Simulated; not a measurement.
# Mg2Pb2Li4, PBE: a self-consistent calculation at fixed positions

Program: an electronic-structure code (development build), plane waves with its own PAW datasets. The cell is strained, with displaced atoms. It was generated, and needn't be a real material.

## Input

Lengths are in Å, energies in eV and positions fractional. Keys for the starting density, mixing and convergence are left out.

```yaml
crystal:
  lattice:
    - [-3.438939, -0.038625, 3.417092]
    - [3.396392, 0.014667, 3.374545]
    - [0.053292, 6.633149, -0.023958]
  atoms:
    - { symbol: Mg, position: [0.965707, 0.968647, 0.043514] }
    - { symbol: Mg, position: [0.506964, 0.514751, 0.47074] }
    - { symbol: Pb, position: [0.023629, 0.006806, 0.481237] }
    - { symbol: Pb, position: [0.506552, 0.496713, 5.4e-05] }
    - { symbol: Li, position: [0.010928, 0.459351, 0.243149] }
    - { symbol: Li, position: [0.551877, 0.080049, 0.789728] }
    - { symbol: Li, position: [0.986679, 0.519219, 0.737449] }
    - { symbol: Li, position: [0.524732, 0.996046, 0.292733] }
kpoints:
  mp_grid: { grid: [4, 4, 3], shift: [0.5, 0.5, 0.0] }
magnetization:
  spin_polarized: false
scf:
  occupations: { method: fermi_dirac, width: 0.0693 }
  lower_state_search: "off"
hamiltonian:
  pseudopotentials: { kind: paw }
  xc: pbe
basis:
  ecutwfc: 420
```

## Result

- Free energy: -28480.5157 eV per cell, -3560.0645 eV per atom (its zero depends on the PAW datasets)
- Energy extrapolated to zero smearing: -28480.4999 eV per cell
- Valence electrons: 60
- k-points at the start of the run: 24
- Spin: not polarised

Electrons near each atom are the smooth valence density's integral over a sphere (radii in Å: Mg 1.40, Pb 1.40, Li 1.40). The spheres may overlap, only waves up to 11 Å⁻¹ are summed, and the values aren't ionic charges.

| Atom | Electrons |
|---|---|
| Mg 1 | 8.88 |
| Mg 2 | 8.85 |
| Pb 3 | 12.17 |
| Pb 4 | 12.16 |
| Li 5 | 2.85 |
| Li 6 | 2.80 |
| Li 7 | 2.67 |
| Li 8 | 2.87 |

Long-wave Fourier components of the smooth valence density, as the integral over the cell of the density times exp(-iG·r), in electrons:

| h k l | d, Å | Re | Im |
|---|---|---|---|
| 0 0 1 | 6.632 | -0.24 | -5.55 |
| 1 0 0 | 4.847 | -0.15 | 2.20 |
| 0 1 0 | 4.788 | -0.32 | 0.35 |
| 1 0 -1 | 3.944 | -3.49 | 4.85 |
| 0 1 1 | 3.893 | -3.05 | -1.40 |
| 1 0 1 | 3.884 | -3.99 | 1.47 |
| 0 1 -1 | 3.871 | -4.51 | 2.71 |
| 1 -1 0 | 3.417 | 24.1 | -0.67 |
| 1 1 0 | 3.396 | 23.7 | 1.64 |
| 0 0 2 | 3.316 | 22.2 | 2.22 |
| 1 -1 -1 | 3.057 | -1.62 | 4.19 |
| 1 1 -1 | 3.031 | 0.88 | 8.61 |
| 1 -1 1 | 3.018 | 1.69 | -4.15 |
| 1 1 1 | 3.014 | -1.32 | 1.85 |

This state isn't known to be the ground state.
